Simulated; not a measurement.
# TeN2Pr2, PBE: a self-consistent calculation at fixed positions

Program: an electronic-structure code (development build), plane waves with its own PAW datasets. The cell is a known structure type with other elements put in, then strained and with its atoms displaced. It was generated, and needn't be a real material.

## Input

Lengths are in Å, energies in eV and positions fractional. Keys for the starting density, mixing and convergence are left out.

```yaml
crystal:
  lattice:
    - [0.004879, 4.034234, 0.079907]
    - [4.056488, 0.004879, 0.104583]
    - [1.86523, 1.89314, -6.267701]
  atoms:
    - { symbol: Te, position: [0.993265, 0.006237, 0.006519] }
    - { symbol: "N", position: [0.239785, 0.742861, 0.505386] }
    - { symbol: "N", position: [0.747651, 0.259268, 0.499903] }
    - { symbol: Pr, position: [0.355912, 0.345251, 0.317256] }
    - { symbol: Pr, position: [0.638048, 0.655126, 0.671393] }
kpoints:
  mp_grid: { grid: [5, 5, 3], shift: [0.0, 0.0, 0.0] }
magnetization:
  spin_polarized: false
scf:
  occupations: { method: fermi_dirac }
  lower_state_search: "off"
hamiltonian:
  pseudopotentials: { kind: paw }
  xc: pbe
basis:
  ecutwfc: 420
```

## Result

- Free energy: -21623.3727 eV per cell, -4324.6745 eV per atom (its zero depends on the PAW datasets)
- Energy extrapolated to zero smearing: -21623.0733 eV per cell
- Valence electrons: 52
- k-points at the start of the run: 38
- Spin: not polarised

Electrons near each atom are the smooth valence density's integral over a sphere (radii in Å: Te 1.40, N 1.02, Pr 1.40). The spheres may overlap, only waves up to 11 Å⁻¹ are summed, and the values aren't ionic charges.

| Atom | Electrons |
|---|---|
| Te 1 | 14.12 |
| N 2 | 4.84 |
| N 3 | 4.85 |
| Pr 4 | 10.56 |
| Pr 5 | 10.65 |

Long-wave Fourier components of the smooth valence density, as its integral over the cell times exp(-iG·r), in electrons:

| h k l | d, Å | Re | Im |
|---|---|---|---|
| 0 0 1 | 6.350 | -4.68 | -0.74 |
| 0 1 0 | 3.920 | 2.52 | -0.44 |
| 1 0 0 | 3.888 | 2.10 | 0.31 |
| 0 1 1 | 3.804 | 4.30 | -1.17 |
| 1 0 1 | 3.800 | 5.17 | -0.32 |
| 0 0 2 | 3.175 | 9.83 | -1.59 |
| 0 1 -1 | 3.006 | 21.1 | -0.39 |
| 1 0 -1 | 2.979 | 19.9 | 0.58 |
| 1 0 2 | 2.864 | 19.3 | 0.58 |
| 1 1 1 | 2.859 | 12.5 | 0.11 |
| 1 -1 0 | 2.857 | 12.5 | 0.62 |
| 0 1 2 | 2.854 | 19.1 | -0.35 |
| 1 1 0 | 2.673 | 12.0 | 0.18 |
| 1 -1 1 | 2.614 | 9.62 | 0.25 |

This state isn't known to be the ground state.
